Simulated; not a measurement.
# CdTb, PBE: a self-consistent calculation at fixed positions

Program: an electronic-structure code (development build), plane waves with its own PAW datasets. The cell is a known structure type with other elements put in, then strained and with its atoms displaced. It was generated, and needn't be a real material.

## Input

Lengths are in Å, energies in eV and positions fractional. Keys for the starting density, mixing and convergence are left out.

```yaml
crystal:
  lattice:
    - [3.777978, -0.002403, 0.016897]
    - [-0.002403, 3.787932, -0.00594]
    - [0.016897, -0.00594, 3.793102]
  atoms:
    - { symbol: Cd, position: [0.99845, 0.959495, 0.941139] }
    - { symbol: Tb, position: [0.493839, 0.580147, 0.548995] }
kpoints:
  mp_grid: { grid: [5, 5, 5], shift: [0.0, 0.0, 0.0] }
magnetization:
  spin_polarized: false
scf:
  occupations: { method: fermi_dirac }
  lower_state_search: "off"
hamiltonian:
  pseudopotentials: { kind: paw }
  xc: pbe
basis:
  ecutwfc: 420
```

## Result

- Free energy: -18193.3389 eV per cell, -9096.6695 eV per atom (its zero depends on the PAW datasets)
- Energy extrapolated to zero smearing: -18192.9217 eV per cell
- Valence electrons: 39
- k-points at the start of the run: 63
- Spin: not polarised

Electrons near each atom are the smooth valence density's integral over a sphere (radii in Å: Cd 1.40, Tb 1.40). The spheres may overlap, only waves up to 11 Å⁻¹ are summed, and the values aren't ionic charges.

| Atom | Electrons |
|---|---|
| Cd 1 | 18.88 |
| Tb 2 | 16.91 |

Long-wave Fourier components of the smooth valence density, as its integral over the cell times exp(-iG·r), in electrons:

| h k l | d, Å | Re | Im |
|---|---|---|---|
| 0 0 1 | 3.793 | 1.45 | 9.72 |
| 0 1 0 | 3.788 | 3.05 | 10.5 |
| 1 0 0 | 3.778 | 1.87 | -0.38 |
| 1 0 1 | 2.689 | 21.8 | 1.75 |
| 0 1 -1 | 2.684 | 22.7 | -3.50 |
| 1 -1 0 | 2.677 | 21.1 | 2.49 |
| 0 1 1 | 2.676 | 17.3 | -0.48 |
| 1 1 0 | 2.673 | 21.4 | -1.54 |
| 1 0 -1 | 2.665 | 21.4 | -0.74 |
| 1 -1 1 | 2.196 | 1.56 | -0.78 |
| 1 1 1 | 2.189 | 1.87 | 12.2 |
| 1 1 -1 | 2.181 | 1.44 | 0.30 |
| 1 -1 -1 | 2.178 | 2.47 | -12.4 |
| 0 0 2 | 1.897 | 12.2 | 1.63 |

This state isn't known to be the ground state.
